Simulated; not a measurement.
# Lu3YbBr4O4, a composed functional: a self-consistent calculation at fixed positions

Program: an electronic-structure code (development build), plane waves with its own PAW datasets. The cell is a crystal's, with a point defect. It was generated, and needn't be a real material.

## Input

Lengths are in Å, energies in eV and positions fractional. Keys for the starting density, mixing and convergence are left out.

```yaml
crystal:
  lattice:
    - [7.420946, 0.165788, 0.080237]
    - [0.082894, 3.893012, -0.130813]
    - [3.799499, -0.207391, 8.126807]
  atoms:
    - { symbol: Lu, position: [0.234086, 0.745222, 0.349149] }
    - { symbol: Lu, position: [0.70607, 0.759685, 0.335155] }
    - { symbol: Lu, position: [0.314022, 0.250458, 0.649492] }
    - { symbol: Yb, position: [0.781887, 0.244021, 0.650301] }
    - { symbol: Br, position: [0.034586, 0.195168, 0.173213] }
    - { symbol: Br, position: [0.539749, 0.254352, 0.188811] }
    - { symbol: Br, position: [0.455443, 0.762967, 0.836004] }
    - { symbol: Br, position: [0.972149, 0.745108, 0.822435] }
    - { symbol: O, position: [0.161732, 0.261021, 0.504985] }
    - { symbol: O, position: [0.669253, 0.259387, 0.469786] }
    - { symbol: O, position: [0.383134, 0.770134, 0.514208] }
    - { symbol: O, position: [0.877154, 0.760199, 0.486596] }
kpoints:
  mp_grid: { grid: [3, 5, 3], shift: [0.5, 0.5, 0.0] }
magnetization:
  spin_polarized: false
scf:
  occupations: { method: fermi_dirac }
  lower_state_search: "off"
hamiltonian:
  pseudopotentials: { kind: paw }
  xc: { exchange: { pbe: 0.88, rpbe: 0.12 }, correlation: pbesol }
total_charge: 2
basis:
  ecutwfc: 420
```

## Result

- Free energy: -71529.4202 eV per cell, -5960.7850 eV per atom (its zero depends on the PAW datasets)
- Energy extrapolated to zero smearing: -71529.1850 eV per cell
- Valence electrons: 149
- k-points at the start of the run: 23
- Spin: not polarised

Electrons near each atom are the smooth valence density's integral over a sphere (radii in Å: Lu 1.40, Yb 1.40, Br 1.40, O 0.95). The spheres may overlap, only waves up to 11 Å⁻¹ are summed, and the values aren't ionic charges.

| Atom | Electrons |
|---|---|
| Lu 1 | 22.80 |
| Lu 2 | 22.93 |
| Lu 3 | 23.00 |
| Yb 4 | 21.92 |
| Br 5 | 5.96 |
| Br 6 | 6.12 |
| Br 7 | 6.03 |
| Br 8 | 5.97 |
| O 9 | 5.65 |
| O 10 | 5.66 |
| O 11 | 5.71 |
| O 12 | 5.58 |

Long-wave Fourier components of the smooth valence density, as its integral over the cell times exp(-iG·r), in electrons:

| h k l | d, Å | Re | Im |
|---|---|---|---|
| 0 0 1 | 8.071 | -64.3 | -3.27 |
| 1 0 1 | 6.800 | 7.14 | 1.52 |
| 1 0 0 | 6.677 | -8.17 | -0.45 |
| 1 0 2 | 4.405 | 2.83 | -3.20 |
| 1 0 -1 | 4.306 | 1.79 | 1.07 |
| 0 0 2 | 4.035 | -17.4 | 1.57 |
| 0 1 0 | 3.883 | 3.03 | 1.08 |
| 2 0 1 | 3.707 | 11.9 | -0.90 |
| 0 1 -1 | 3.599 | -47.2 | 2.38 |
| 1 1 0 | 3.462 | 1.75 | 2.32 |
| 0 1 1 | 3.407 | 46.0 | 0.67 |
| 2 0 2 | 3.400 | 37.9 | -2.30 |
| 1 1 1 | 3.389 | -4.51 | -2.85 |
| 1 -1 1 | 3.355 | 7.24 | -1.94 |

This state isn't known to be the ground state.
